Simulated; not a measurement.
# DyErS6, PBE: a self-consistent calculation at fixed positions

Program: an electronic-structure code (development build), plane waves with its own PAW datasets. The cell is a crystal's, with a point defect. It was generated, and needn't be a real material.

## Input

Lengths are in Å, energies in eV and positions fractional. Keys for the starting density, mixing and convergence are left out.

```yaml
crystal:
  lattice:
    - [3.746958, 0.012419, -0.003871]
    - [1.836784, -11.101681, -0.027912]
    - [0.003872, -0.008795, -3.762704]
  atoms:
    - { symbol: Dy, position: [0.380628, 0.33014, 0.249171] }
    - { symbol: Er, position: [0.725212, 0.671405, 0.724457] }
    - { symbol: S, position: [0.17267, 0.593221, 0.265268] }
    - { symbol: S, position: [0.721826, 0.411326, 0.767223] }
    - { symbol: S, position: [0.973436, 0.131053, 0.2394] }
    - { symbol: S, position: [0.015135, 0.844667, 0.759897] }
    - { symbol: S, position: [0.447921, 0.13242, 0.734382] }
    - { symbol: S, position: [0.58298, 0.874778, 0.280789] }
kpoints:
  mp_grid: { grid: [5, 2, 5], shift: [0.0, 0.5, 0.5] }
magnetization:
  spin_polarized: false
scf:
  occupations: { method: fermi_dirac }
  lower_state_search: "off"
hamiltonian:
  pseudopotentials: { kind: paw }
  xc: pbe
basis:
  ecutwfc: 420
```

## Result

- Free energy: -28106.4930 eV per cell, -3513.3116 eV per atom (its zero depends on the PAW datasets)
- Energy extrapolated to zero smearing: -28105.8747 eV per cell
- Valence electrons: 78
- k-points at the start of the run: 25
- Spin: not polarised

Electrons near each atom are the smooth valence density's integral over a sphere (radii in Å: Dy 1.40, Er 1.40, S 1.32). The spheres may overlap, only waves up to 11 Å⁻¹ are summed, and the values aren't ionic charges.

| Atom | Electrons |
|---|---|
| Dy 1 | 17.99 |
| Er 2 | 20.21 |
| S 3 | 5.40 |
| S 4 | 5.42 |
| S 5 | 5.08 |
| S 6 | 5.25 |
| S 7 | 5.08 |
| S 8 | 5.09 |

Long-wave Fourier components of the smooth valence density, as its integral over the cell times exp(-iG·r), in electrons:

| h k l | d, Å | Re | Im |
|---|---|---|---|
| 0 1 0 | 11.108 | -14.0 | 2.34 |
| 0 2 0 | 5.554 | -18.1 | -1.94 |
| 0 0 1 | 3.763 | -3.10 | 1.82 |
| 0 3 0 | 3.703 | 20.7 | -1.69 |
| 1 0 0 | 3.699 | -11.4 | 7.58 |
| 1 1 0 | 3.691 | -15.1 | 6.34 |
| 0 1 1 | 3.569 | -22.3 | -4.14 |
| 0 1 -1 | 3.559 | 23.7 | -1.72 |
| 1 -1 0 | 3.352 | 24.7 | -10.9 |
| 1 2 0 | 3.334 | 19.4 | -11.3 |
| 0 2 1 | 3.122 | 19.5 | 0.24 |
| 0 2 -1 | 3.108 | -16.9 | 4.39 |
| 1 -2 0 | 2.874 | -7.74 | 4.34 |
| 1 3 0 | 2.855 | -6.42 | 5.30 |

This state isn't known to be the ground state.
